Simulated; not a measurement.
# PbTiO3, a composed functional: a self-consistent calculation at fixed positions

Program: an electronic-structure code (development build), plane waves with its own PAW datasets. The cell is strained, with displaced atoms. It was generated, and needn't be a real material.

## Input

Lengths are in Å, energies in eV and positions fractional. Keys for the starting density, mixing and convergence are left out.

```yaml
crystal:
  lattice:
    - [3.889499, 0.005283, 0.012397]
    - [0.005283, 3.882471, -0.012833]
    - [0.012397, -0.012833, 3.862104]
  atoms:
    - { symbol: Pb, position: [0.969016, 0.007726, 0.974974] }
    - { symbol: Ti, position: [0.463808, 0.487239, 0.485662], spin: 1.0 }
    - { symbol: O, position: [0.979298, 0.458178, 0.530408] }
    - { symbol: O, position: [0.50853, 0.038937, 0.520029] }
    - { symbol: O, position: [0.461259, 0.462521, 0.982066] }
kpoints:
  mp_grid: { grid: [3, 3, 3], shift: [0, 0, 0] }
magnetization:
  spin_polarized: true
scf:
  occupations: { method: fermi_dirac }
hamiltonian:
  pseudopotentials: { kind: paw }
  xc:
    exchange: pbe
    correlation: pbe
    exx: [{ coeff: 0.189, omega: 0.888 }, { coeff: 0.096 }]
basis:
  ecutwfc: 420
```

## Result

The hybrid ran on the mesh above. Its free energy and density were then corrected to a 5×5×5 mesh, by adding the change that a PBE run showed between the two meshes.

- Free energy: -16112.1889 eV per cell, -3222.4378 eV per atom (its zero depends on the PAW datasets)
- Valence electrons: 44
- k-points at the start of the run: 14
- Spin: collinear, with every site's spin moment under 0.01 μB

Electrons near each atom are the smooth valence density's integral over a sphere (radii in Å: Pb 1.40, Ti 1.40, O 0.95). The spheres may overlap, only waves up to 11 Å⁻¹ are summed, and the values aren't ionic charges.

| Atom | Electrons |
|---|---|
| Pb 1 | 11.84 |
| Ti 2 | 12.34 |
| O 3 | 5.77 |
| O 4 | 5.80 |
| O 5 | 5.77 |

Long-wave Fourier components of the smooth valence density, as the integral over the cell of the density times exp(-iG·r), in electrons:

| h k l | d, Å | Re | Im |
|---|---|---|---|
| 1 0 0 | 3.889 | -4.17 | -0.43 |
| 0 1 0 | 3.882 | -4.18 | -4.91 |
| 0 0 1 | 3.862 | -4.29 | 2.85 |
| 1 1 0 | 2.752 | 8.83 | 4.66 |
| 1 0 1 | 2.749 | 8.64 | 2.41 |
| 0 1 -1 | 2.747 | 8.67 | 0.49 |
| 1 -1 0 | 2.744 | 9.01 | 2.34 |
| 1 0 -1 | 2.732 | 9.28 | -0.41 |
| 0 1 1 | 2.729 | 9.49 | 2.28 |
| 1 -1 1 | 2.247 | 9.91 | 0.27 |
| 1 1 -1 | 2.241 | 9.60 | 1.36 |
| 1 1 1 | 2.241 | 9.55 | 0.63 |
| 1 -1 -1 | 2.227 | 10.0 | 1.08 |
| 2 0 0 | 1.945 | 16.3 | 5.37 |

This state isn't known to be the ground state. A hybrid can settle in a wrong state on a partly filled d or f shell, so these values are doubtful.
